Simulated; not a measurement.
# O4Ag2Al2, HSE06: a self-consistent calculation at fixed positions

Program: an electronic-structure code (development build), plane waves with its own PAW datasets. The cell is a known structure type with other elements put in, then strained and with its atoms displaced. It was generated, and needn't be a real material.

## Input

Lengths are in Å, energies in eV and positions fractional. Keys for the starting density, mixing and convergence are left out.

```yaml
crystal:
  lattice:
    - [2.89374, -0.003725, 0.00624]
    - [-1.450096, 2.494011, -0.009755]
    - [0.026721, -0.032808, 12.340311]
  atoms:
    - { symbol: O, position: [0.38437, 0.653526, 0.08162] }
    - { symbol: O, position: [0.681081, 0.384646, 0.561707] }
    - { symbol: O, position: [0.206207, 0.585914, 0.414909] }
    - { symbol: O, position: [0.717771, 0.397367, 0.938252] }
    - { symbol: Ag, position: [0.423707, 0.781586, 0.25851] }
    - { symbol: Ag, position: [0.69839, 0.464273, 0.761824] }
    - { symbol: Al, position: [0.926987, 0.884692, 0.014782] }
    - { symbol: Al, position: [0.023009, 0.979386, 0.504347] }
kpoints:
  mp_grid: { grid: [4, 4, 1], shift: [0, 0, 0] }
magnetization:
  spin_polarized: false
scf:
  occupations: { method: fermi_dirac }
hamiltonian:
  pseudopotentials: { kind: paw }
  xc: hse06
basis:
  ecutwfc: 420
```

## Result

The hybrid ran on the mesh above. Its free energy and density were then corrected to a 7×7×2 mesh, by adding the change that a PBE run showed between the two meshes.

- Free energy: -18534.6012 eV per cell, -2316.8251 eV per atom (its zero depends on the PAW datasets)
- Valence electrons: 68
- k-points at the start of the run: 10
- Spin: not polarised

Electrons near each atom are the smooth valence density's integral over a sphere (radii in Å: O 0.95, Ag 1.40, Al 1.40). The spheres may overlap, only waves up to 11 Å⁻¹ are summed, and the values aren't ionic charges.

| Atom | Electrons |
|---|---|
| O 1 | 5.95 |
| O 2 | 5.93 |
| O 3 | 5.85 |
| O 4 | 5.92 |
| Ag 5 | 18.21 |
| Ag 6 | 17.99 |
| Al 7 | 5.40 |
| Al 8 | 4.53 |

Long-wave Fourier components of the smooth valence density, as the integral over the cell of the density times exp(-iG·r), in electrons:

| h k l | d, Å | Re | Im |
|---|---|---|---|
| 0 0 1 | 12.340 | 0.44 | -1.70 |
| 0 0 2 | 6.170 | -16.0 | 4.07 |
| 0 0 3 | 4.113 | -0.60 | -0.86 |
| 0 0 4 | 3.085 | 21.6 | -6.90 |
| 1 -1 0 | 2.505 | -11.7 | -3.22 |
| 1 0 0 | 2.500 | -17.2 | 6.42 |
| 0 1 0 | 2.492 | -20.1 | 8.67 |
| 0 0 5 | 2.468 | 1.25 | 2.95 |
| 1 -1 1 | 2.458 | 26.9 | 8.44 |
| 1 -1 -1 | 2.452 | -22.9 | -8.22 |
| 1 0 1 | 2.450 | -23.4 | 8.36 |
| 1 0 -1 | 2.450 | 18.4 | -3.67 |
| 0 1 -1 | 2.445 | -17.4 | 12.6 |
| 0 1 1 | 2.440 | 17.0 | -11.2 |

This state isn't known to be the ground state.
